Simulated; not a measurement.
# BeAu, r2SCAN: a self-consistent calculation at fixed positions

Program: an electronic-structure code (development build), plane waves with its own PAW datasets. The cell is a known structure type with other elements put in, then strained and with its atoms displaced. It was generated, and needn't be a real material.

## Input

Lengths are in Å, energies in eV and positions fractional. Keys for the starting density, mixing and convergence are left out.

```yaml
crystal:
  lattice:
    - [2.920062, 0.015396, -0.007764]
    - [0.015396, 2.870391, -0.017492]
    - [-0.007764, -0.017492, 2.898798]
  atoms:
    - { symbol: Be, position: [0.992939, 0.970832, 0.040405] }
    - { symbol: Au, position: [0.457018, 0.500724, 0.552255] }
kpoints:
  mp_grid: { grid: [6, 6, 6], shift: [0.5, 0.0, 0.5] }
magnetization:
  spin_polarized: false
scf:
  occupations: { method: fermi_dirac, width: 0.0237 }
  lower_state_search: "off"
hamiltonian:
  pseudopotentials: { kind: paw }
  xc: r2scan
basis:
  ecutwfc: 500
```

## Result

- Free energy: -13256.9917 eV per cell, -6628.4958 eV per atom (its zero depends on the PAW datasets)
- Energy extrapolated to zero smearing: -13256.9908 eV per cell
- Valence electrons: 21
- k-points at the start of the run: 108
- Spin: not polarised

Electrons near each atom are the smooth valence density's integral over a sphere (radii in Å: Be 1.31, Au 1.40). The spheres may overlap, only waves up to 11 Å⁻¹ are summed, and the values aren't ionic charges.

| Atom | Electrons |
|---|---|
| Be 1 | 2.10 |
| Au 2 | 18.16 |

Long-wave Fourier components of the smooth valence density, as its integral over the cell times exp(-iG·r), in electrons:

| h k l | d, Å | Re | Im |
|---|---|---|---|
| 1 0 0 | 2.920 | -10.5 | -3.06 |
| 0 0 1 | 2.899 | -10.3 | 3.55 |
| 0 1 0 | 2.870 | -10.8 | 0.16 |
| 1 0 -1 | 2.062 | 6.13 | 4.16 |
| 1 1 0 | 2.058 | 7.13 | 1.94 |
| 0 1 -1 | 2.052 | 6.97 | 2.35 |
| 1 0 1 | 2.052 | 7.32 | -0.44 |
| 1 -1 0 | 2.036 | 6.97 | 1.94 |
| 0 1 1 | 2.027 | 6.80 | -2.34 |
| 1 1 -1 | 1.688 | -4.24 | -2.86 |
| 1 -1 1 | 1.670 | -4.99 | 0.28 |
| 1 1 1 | 1.668 | -4.98 | 0.31 |
| 1 -1 -1 | 1.662 | -4.09 | -2.78 |
| 2 0 0 | 1.460 | 2.93 | 1.78 |

This state isn't known to be the ground state.
